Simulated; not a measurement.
# Li3LaBi2, HSE06: a self-consistent calculation at fixed positions

Program: an electronic-structure code (development build), plane waves with its own PAW datasets. The cell matches entry 2020120 of the Crystallography Open Database, at 1.005 times its volume per atom.

## Input

Lengths are in Å, energies in eV and positions fractional. Keys for the starting density, mixing and convergence are left out.

```yaml
crystal:
  lattice:
    - [4.709179, 0.0, 0.0]
    - [-2.35459, 4.078274, 0.0]
    - [0.0, 0.0, 7.556224]
  atoms:
    - { symbol: Li, position: [0.3333, 0.6667, 0.646] }
    - { symbol: Li, position: [0.6667, 0.3333, 0.354] }
    - { symbol: Li, position: [0.0, 0.0, 0.5] }
    - { symbol: La, position: [0.0, 0.0, 0.0] }
    - { symbol: Bi, position: [0.3333, 0.6667, 0.25575] }
    - { symbol: Bi, position: [0.6667, 0.3333, 0.74425] }
kpoints:
  mp_grid: { grid: [3, 3, 1], shift: [0, 0, 0] }
magnetization:
  spin_polarized: false
scf:
  occupations: { method: fermi_dirac, width: 0.0194 }
hamiltonian:
  pseudopotentials: { kind: paw }
  xc: hse06
basis:
  ecutwfc: 420
```

## Result

The hybrid ran on the mesh above. Its free energy and density were then corrected to a 5×5×3 mesh, by adding the change that a PBE run showed between the two meshes.

- Free energy: -31674.6529 eV per cell, -5279.1088 eV per atom (its zero depends on the PAW datasets)
- Valence electrons: 50
- k-points at the start of the run: 4
- Spin: not polarised

Electrons near each atom are the smooth valence density's integral over a sphere (radii in Å: Li 1.40, La 1.40, Bi 1.40). The spheres may overlap, only waves up to 11 Å⁻¹ are summed, and the values aren't ionic charges.

| Atom | Electrons |
|---|---|
| Li 1 | 2.73 |
| Li 2 | 2.73 |
| Li 3 | 2.48 |
| La 4 | 8.10 |
| Bi 5 | 13.05 |
| Bi 6 | 13.05 |

Long-wave Fourier components of the smooth valence density, as its integral over the cell times exp(-iG·r), in electrons:

| h k l | d, Å | Re | Im |
|---|---|---|---|
| 0 0 1 | 7.556 | 2.16 | 0.00 |
| 0 1 0 | 4.078 | -4.55 | 0.00 |
| 1 0 0 | 4.078 | -4.55 | 0.00 |
| 1 -1 0 | 4.078 | -4.57 | 0.00 |
| 0 0 2 | 3.778 | -13.3 | 0.00 |
| 0 1 1 | 3.589 | 18.3 | 0.00 |
| 0 1 -1 | 3.589 | -8.90 | 0.00 |
| 1 0 1 | 3.589 | -8.90 | 0.00 |
| 1 0 -1 | 3.589 | 18.3 | 0.00 |
| 1 -1 1 | 3.589 | 18.3 | 0.00 |
| 1 -1 -1 | 3.589 | -8.89 | 0.00 |
| 0 1 2 | 2.772 | 14.9 | 0.00 |
| 0 1 -2 | 2.772 | 10.7 | 0.00 |
| 1 0 2 | 2.772 | 10.7 | 0.00 |

This state isn't known to be the ground state.
